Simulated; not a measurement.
# BPd3Ni, a composed functional: a self-consistent calculation at fixed positions

Program: an electronic-structure code (development build), plane waves with its own PAW datasets. The cell is a known structure type with other elements put in, then strained and with its atoms displaced. It was generated, and needn't be a real material.

## Input

Lengths are in Å, energies in eV and positions fractional. Keys for the starting density, mixing and convergence are left out.

```yaml
crystal:
  lattice:
    - [3.799018, 0.042605, 0.019913]
    - [0.042605, 3.867905, 0.072678]
    - [0.019913, 0.072678, 3.674366]
  atoms:
    - { symbol: B, position: [0.492316, 0.524076, 0.512491] }
    - { symbol: Pd, position: [0.022499, 0.502634, 0.4627] }
    - { symbol: Pd, position: [0.521584, 0.015749, 0.497366] }
    - { symbol: Pd, position: [0.529871, 0.496811, 0.024956] }
    - { symbol: Ni, position: [0.974721, 0.022458, 0.009365] }
kpoints:
  mp_grid: { grid: [3, 3, 3], shift: [0, 0, 0] }
magnetization:
  spin_polarized: false
scf:
  occupations: { method: fermi_dirac, width: 0.0893 }
hamiltonian:
  pseudopotentials: { kind: paw }
  xc: { exchange: pbe, correlation: pbe, exx: { coeff: 0.221 } }
basis:
  ecutwfc: 420
```

## Result

The hybrid ran on the mesh above. Its free energy and density were then corrected to a 5×5×5 mesh, by adding the change that a PBE run showed between the two meshes.

- Free energy: -26914.1092 eV per cell, -5382.8218 eV per atom (its zero depends on the PAW datasets)
- Valence electrons: 75
- k-points at the start of the run: 14
- Spin: not polarised

Electrons near each atom are the smooth valence density's integral over a sphere (radii in Å: B 1.15, Pd 1.40, Ni 1.38). The spheres may overlap, only waves up to 11 Å⁻¹ are summed, and the values aren't ionic charges.

| Atom | Electrons |
|---|---|
| B 1 | 4.80 |
| Pd 2 | 18.23 |
| Pd 3 | 18.12 |
| Pd 4 | 18.37 |
| Ni 5 | 17.86 |

Long-wave Fourier components of the smooth valence density, as its integral over the cell times exp(-iG·r), in electrons:

| h k l | d, Å | Re | Im |
|---|---|---|---|
| 0 1 0 | 3.865 | -0.60 | -3.24 |
| 1 0 0 | 3.798 | -0.29 | 4.72 |
| 0 0 1 | 3.672 | -0.04 | -6.15 |
| 1 1 0 | 2.739 | 3.75 | 2.55 |
| 0 1 1 | 2.715 | 3.08 | 1.79 |
| 1 -1 0 | 2.680 | 2.75 | 3.63 |
| 1 0 1 | 2.653 | 4.03 | 2.62 |
| 1 0 -1 | 2.627 | 3.79 | 5.47 |
| 0 1 -1 | 2.613 | 3.37 | -4.33 |
| 1 1 1 | 2.233 | 35.9 | -4.33 |
| 1 -1 -1 | 2.185 | 34.5 | -0.03 |
| 1 1 -1 | 2.160 | 34.4 | -4.41 |
| 1 -1 1 | 2.145 | 34.1 | 0.35 |
| 0 2 0 | 1.933 | 31.1 | -4.35 |

This state isn't known to be the ground state.
